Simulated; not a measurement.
# ScNi2Si2Ca2Sn2B4O12, r2SCAN: a self-consistent calculation at fixed positions

Program: an electronic-structure code (development build), plane waves with its own PAW datasets. The cell is a stack of two films. It was generated, and needn't be a real material.

## Input

Lengths are in Å, energies in eV and positions fractional. Keys for the starting density, mixing and convergence are left out.

```yaml
crystal:
  lattice:
    - [5.697895, 0.09869, 0.029079]
    - [1.532442, -4.003176, 0.023788]
    - [0.066021, -0.051239, 12.832225]
  atoms:
    - { symbol: Sc, position: [0.210983, 0.939323, 0.110951] }
    - { symbol: Ni, position: [0.650324, 0.214883, 0.055821] }
    - { symbol: Ni, position: [0.78769, 0.648004, 0.164208] }
    - { symbol: Si, position: [0.570141, 0.273964, 0.19313] }
    - { symbol: Si, position: [0.875688, 0.598422, 0.025012] }
    - { symbol: Ca, position: [0.767701, 0.302253, 0.48055] }
    - { symbol: Ca, position: [0.568486, 0.906262, 0.851705] }
    - { symbol: Sn, position: [0.368005, 0.011023, 0.300565] }
    - { symbol: Sn, position: [0.178545, 0.57656, 0.663143] }
    - { symbol: B, position: [0.431338, 0.952213, 0.567892] }
    - { symbol: B, position: [0.240015, 0.549894, 0.93529] }
    - { symbol: B, position: [0.089674, 0.629068, 0.393598] }
    - { symbol: B, position: [0.907968, 0.228197, 0.76064] }
    - { symbol: O, position: [0.58497, 0.227085, 0.300129] }
    - { symbol: O, position: [0.403742, 0.827275, 0.67299] }
    - { symbol: O, position: [0.44467, 0.24507, 0.584559] }
    - { symbol: O, position: [0.245468, 0.840598, 0.948485] }
    - { symbol: O, position: [0.506856, 0.81042, 0.461107] }
    - { symbol: O, position: [0.31326, 0.392408, 0.832267] }
    - { symbol: O, position: [0.140857, 0.783571, 0.294299] }
    - { symbol: O, position: [0.940935, 0.364786, 0.66382] }
    - { symbol: O, position: [0.09791, 0.352798, 0.379167] }
    - { symbol: O, position: [0.896593, 0.970532, 0.753377] }
    - { symbol: O, position: [0.036718, 0.77993, 0.499756] }
    - { symbol: O, position: [0.831062, 0.367234, 0.870734] }
kpoints:
  mp_grid: { grid: [4, 5, 2], shift: [0.0, 0.0, 0.0] }
magnetization:
  spin_polarized: false
scf:
  occupations: { method: fermi_dirac }
  lower_state_search: "off"
hamiltonian:
  pseudopotentials: { kind: paw }
  xc: r2scan
basis:
  ecutwfc: 500
```

## Result

- Free energy: -38282.0205 eV per cell, -1531.2808 eV per atom (its zero depends on the PAW datasets)
- Energy extrapolated to zero smearing: -38281.9421 eV per cell
- Valence electrons: 187
- k-points at the start of the run: 22
- Spin: not polarised

Electrons near each atom are the smooth valence density's integral over a sphere (radii in Å: Sc 1.40, Ni 1.38, Si 1.40, Ca 1.40, Sn 1.40, B 1.15, O 0.95). The spheres may overlap, only waves up to 11 Å⁻¹ are summed, and the values aren't ionic charges.

| Atom | Electrons |
|---|---|
| Sc 1 | 9.51 |
| Ni 2 | 18.07 |
| Ni 3 | 18.09 |
| Si 4 | 6.98 |
| Si 5 | 4.19 |
| Ca 6 | 8.59 |
| Ca 7 | 8.71 |
| Sn 8 | 13.42 |
| Sn 9 | 12.81 |
| B 10 | 4.85 |
| B 11 | 4.46 |
| B 12 | 5.45 |
| B 13 | 5.98 |
| O 14 | 6.23 |
| O 15 | 5.87 |
| O 16 | 6.06 |
| O 17 | 5.98 |
| O 18 | 5.81 |
| O 19 | 5.82 |
| O 20 | 5.91 |
| O 21 | 5.97 |
| O 22 | 6.17 |
| O 23 | 6.18 |
| O 24 | 5.80 |
| O 25 | 5.72 |

Long-wave Fourier components of the smooth valence density, as its integral over the cell times exp(-iG·r), in electrons:

| h k l | d, Å | Re | Im |
|---|---|---|---|
| 0 0 1 | 12.831 | 4.34 | -9.76 |
| 0 0 2 | 6.416 | -6.73 | -14.4 |
| 1 0 0 | 5.356 | -7.72 | 2.09 |
| 1 0 1 | 4.955 | 3.21 | 26.6 |
| 1 0 -1 | 4.931 | -16.8 | 11.6 |
| 0 0 3 | 4.277 | -0.38 | -8.41 |
| 1 0 2 | 4.126 | 6.80 | 6.18 |
| 1 0 -2 | 4.098 | -17.4 | 13.5 |
| 0 1 0 | 4.029 | 4.31 | 0.53 |
| 1 1 0 | 3.927 | -1.15 | 2.06 |
| 0 1 1 | 3.853 | 7.73 | -10.8 |
| 0 1 -1 | 3.835 | 2.23 | 6.92 |
| 1 1 1 | 3.769 | -2.36 | 7.26 |
| 1 1 -1 | 3.742 | 15.0 | -7.37 |

This state isn't known to be the ground state.
